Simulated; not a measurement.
# O6W2, r2SCAN with spin-orbit coupling: a self-consistent calculation at fixed positions

Program: an electronic-structure code (development build), plane waves with its own PAW datasets. The cell is strained, with displaced atoms. It was generated, and needn't be a real material.

## Input

Lengths are in Å, energies in eV and positions fractional. Keys for the starting density, mixing and convergence are left out.

```yaml
crystal:
  lattice:
    - [5.59945031, 0.0413319, 0.02675659]
    - [0.0413319, 5.46152352, 0.03743317]
    - [0.01802868, 0.0252226, 3.74348413]
  atoms:
    - { symbol: O, position: [0.25131596, 0.25332559, 0.47625801] }
    - { symbol: O, position: [0.73984235, 0.75177891, 0.52159678] }
    - { symbol: W, position: [0.25600271, 0.25093413, 0.91471653], spin: 1, spin_axis: [0.00482, 0.00674, 0.99997] }
    - { symbol: W, position: [0.74738153, 0.74024807, 0.08036528], spin: 1, spin_axis: [0.00482, 0.00674, 0.99997] }
    - { symbol: O, position: [0.00329017, 0.00315588, 0.998675] }
    - { symbol: O, position: [0.50686079, 0.99538699, 0.99330182] }
    - { symbol: O, position: [0.49797611, 0.49582668, 0.99561833] }
    - { symbol: O, position: [0.9983722, 0.50262876, 0.00868277] }
kpoints:
  mp_grid: { grid: [3, 4, 5], shift: [0.5, 0.5, 0.5] }
magnetization:
  noncollinear: true
  spin_orbit: true
scf:
  occupations: { method: fermi_dirac }
hamiltonian:
  pseudopotentials: { kind: paw_fr }
  xc: r2scan
basis:
  ecutwfc: 500
```

## Result

- Free energy: -24158.7167 eV per cell, -3019.8396 eV per atom (its zero depends on the PAW datasets)
- Energy extrapolated to zero smearing: -24158.7165 eV per cell
- Valence electrons: 64
- k-points at the start of the run: 60
- Spin: spinor wavefunctions, with every site's spin moment under 0.01 μB

Electrons near each atom are the smooth valence density's integral over a sphere (radii in Å: O 0.95, W 1.40). The spheres may overlap, only waves up to 11 Å⁻¹ are summed, and the values aren't ionic charges.

| Atom | Electrons |
|---|---|
| O 1 | 6.00 |
| O 2 | 5.98 |
| W 3 | 13.54 |
| W 4 | 13.55 |
| O 5 | 5.69 |
| O 6 | 5.75 |
| O 7 | 5.76 |
| O 8 | 5.76 |

Long-wave Fourier components of the smooth valence density, as the integral over the cell of the density times exp(-iG·r), in electrons:

| h k l | d, Å | Re | Im |
|---|---|---|---|
| 1 0 0 | 5.599 | -0.96 | 0.11 |
| 0 1 0 | 5.461 | -0.74 | -0.02 |
| 1 1 0 | 3.939 | -27.9 | -0.34 |
| 1 -1 0 | 3.881 | 27.7 | -0.09 |
| 0 0 1 | 3.743 | 25.2 | 0.28 |
| 1 0 1 | 3.125 | 6.07 | -0.45 |
| 0 1 1 | 3.107 | 5.68 | 0.66 |
| 1 0 -1 | 3.098 | -6.06 | 0.85 |
| 0 1 -1 | 3.068 | -6.37 | -0.48 |
| 2 0 0 | 2.799 | -4.40 | -0.54 |
| 1 1 1 | 2.736 | -2.97 | 0.07 |
| 0 2 0 | 2.730 | -4.23 | -0.30 |
| 1 -1 -1 | 2.698 | 2.64 | -0.99 |
| 1 1 -1 | 2.691 | -2.20 | -0.12 |

This state isn't known to be the ground state.
